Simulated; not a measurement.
# C4La2Si4, HSE06: a self-consistent calculation at fixed positions

Program: an electronic-structure code (development build), plane waves with its own PAW datasets. The cell is a known structure type with other elements put in, then strained and with its atoms displaced. It was generated, and needn't be a real material.

## Input

Lengths are in Å, energies in eV and positions fractional. Keys for the starting density, mixing and convergence are left out.

```yaml
crystal:
  lattice:
    - [4.366614, 0.017891, -0.025519]
    - [0.017891, 4.297394, 0.160728]
    - [-0.052908, 0.333236, 8.396129]
  atoms:
    - { symbol: C, position: [0.175174, 0.509428, 0.245178] }
    - { symbol: C, position: [0.503143, 0.832973, 0.747715] }
    - { symbol: C, position: [0.821147, 0.492233, 0.252371] }
    - { symbol: C, position: [0.504448, 0.170391, 0.742797] }
    - { symbol: La, position: [0.999529, 0.006787, 0.0011] }
    - { symbol: La, position: [0.007342, 0.997064, 0.494299] }
    - { symbol: Si, position: [0.498153, 0.221482, 0.248375] }
    - { symbol: Si, position: [0.22233, 0.495522, 0.749896] }
    - { symbol: Si, position: [0.503297, 0.780699, 0.251551] }
    - { symbol: Si, position: [0.772944, 0.508976, 0.745488] }
kpoints:
  mp_grid: { grid: [3, 3, 1], shift: [0, 0, 0] }
magnetization:
  spin_polarized: false
scf:
  occupations: { method: fermi_dirac, width: 0.0387 }
hamiltonian:
  pseudopotentials: { kind: paw }
  xc: hse06
basis:
  ecutwfc: 420
```

## Result

The hybrid ran on the mesh above. Its free energy and density were then corrected to a 4×4×2 mesh, by adding the change that a PBE run showed between the two meshes.

- Free energy: -16053.9233 eV per cell, -1605.3923 eV per atom (its zero depends on the PAW datasets)
- Valence electrons: 54
- k-points at the start of the run: 5
- Spin: not polarised

Electrons near each atom are the smooth valence density's integral over a sphere (radii in Å: C 1.06, La 1.40, Si 1.40). The spheres may overlap, only waves up to 11 Å⁻¹ are summed, and the values aren't ionic charges.

| Atom | Electrons |
|---|---|
| C 1 | 4.09 |
| C 2 | 4.22 |
| C 3 | 4.12 |
| C 4 | 4.21 |
| La 5 | 8.19 |
| La 6 | 8.19 |
| Si 7 | 4.66 |
| Si 8 | 4.49 |
| Si 9 | 4.65 |
| Si 10 | 4.58 |

Long-wave Fourier components of the smooth valence density, as its integral over the cell times exp(-iG·r), in electrons:

| h k l | d, Å | Re | Im |
|---|---|---|---|
| 0 0 1 | 8.377 | -0.26 | -0.43 |
| 1 0 0 | 4.366 | 5.80 | -0.07 |
| 0 1 0 | 4.287 | 6.11 | -0.10 |
| 0 0 2 | 4.189 | -8.23 | -0.22 |
| 0 1 1 | 3.942 | -0.10 | 3.43 |
| 1 0 -1 | 3.892 | 0.31 | 4.15 |
| 1 0 1 | 3.852 | 0.09 | -4.00 |
| 0 1 -1 | 3.703 | -0.10 | -4.12 |
| 0 1 2 | 3.119 | 12.6 | 0.12 |
| 1 1 0 | 3.073 | 2.86 | -0.21 |
| 1 -1 0 | 3.046 | 2.53 | -0.09 |
| 1 0 -2 | 3.042 | 12.7 | -0.81 |
| 1 0 2 | 3.004 | 12.1 | 0.13 |
| 1 1 1 | 2.929 | -0.02 | -0.54 |

This state isn't known to be the ground state.
